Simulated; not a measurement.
# Si2OK2Te2, r2SCAN: a self-consistent calculation at fixed positions

Program: an electronic-structure code (development build), plane waves with its own PAW datasets. The cell is a known structure type with other elements put in, at an estimated volume. It was generated, and needn't be a real material.

## Input

Lengths are in Å, energies in eV and positions fractional. Keys for the starting density, mixing and convergence are left out.

```yaml
crystal:
  lattice:
    - [2.859049, 4.952014, 0.0]
    - [-2.859049, 4.952014, 0.0]
    - [0.0, 0.0, 7.708767]
  atoms:
    - { symbol: Si, position: [0.0, 0.0, 0.28] }
    - { symbol: Si, position: [0.0, 0.0, 0.72] }
    - { symbol: O, position: [0.0, 0.0, 0.5] }
    - { symbol: K, position: [0.3333, 0.3334, 0.5] }
    - { symbol: K, position: [0.6667, 0.6666, 0.5] }
    - { symbol: Te, position: [0.3333, 0.3334, 0.0] }
    - { symbol: Te, position: [0.6667, 0.6666, 0.0] }
kpoints:
  mp_grid: { grid: [4, 4, 3], shift: [0.0, 0.0, 0.5] }
magnetization:
  spin_polarized: false
scf:
  occupations: { method: fermi_dirac, width: 0.0587 }
  lower_state_search: "off"
hamiltonian:
  pseudopotentials: { kind: paw }
  xc: r2scan
basis:
  ecutwfc: 500
```

## Result

- Free energy: -18918.9149 eV per cell, -2702.7021 eV per atom (its zero depends on the PAW datasets)
- Energy extrapolated to zero smearing: -18918.8725 eV per cell
- Valence electrons: 64
- k-points at the start of the run: 14
- Spin: not polarised

Electrons near each atom are the smooth valence density's integral over a sphere (radii in Å: Si 1.40, O 0.95, K 1.40, Te 1.40). The spheres may overlap, only waves up to 11 Å⁻¹ are summed, and the values aren't ionic charges.

| Atom | Electrons |
|---|---|
| Si 1 | 3.57 |
| Si 2 | 3.57 |
| O 3 | 5.85 |
| K 4 | 7.82 |
| K 5 | 7.82 |
| Te 6 | 13.88 |
| Te 7 | 13.88 |

Long-wave Fourier components of the smooth valence density, as its integral over the cell times exp(-iG·r), in electrons:

| h k l | d, Å | Re | Im |
|---|---|---|---|
| 0 0 1 | 7.709 | 6.62 | 0.00 |
| 0 1 0 | 4.952 | -9.47 | 0.00 |
| 1 0 0 | 4.952 | -9.45 | 0.00 |
| 1 1 0 | 4.952 | -9.45 | 0.00 |
| 0 1 1 | 4.166 | -11.4 | 0.00 |
| 0 1 -1 | 4.166 | -11.4 | 0.00 |
| 1 0 1 | 4.166 | -11.4 | 0.00 |
| 1 0 -1 | 4.166 | -11.4 | 0.00 |
| 1 1 1 | 4.166 | -11.4 | 0.00 |
| 1 1 -1 | 4.166 | -11.4 | 0.00 |
| 0 0 2 | 3.854 | 35.6 | 0.00 |
| 0 1 2 | 3.042 | -11.9 | 0.00 |
| 0 1 -2 | 3.042 | -11.9 | 0.00 |
| 1 0 2 | 3.042 | -11.9 | 0.00 |

This state isn't known to be the ground state.
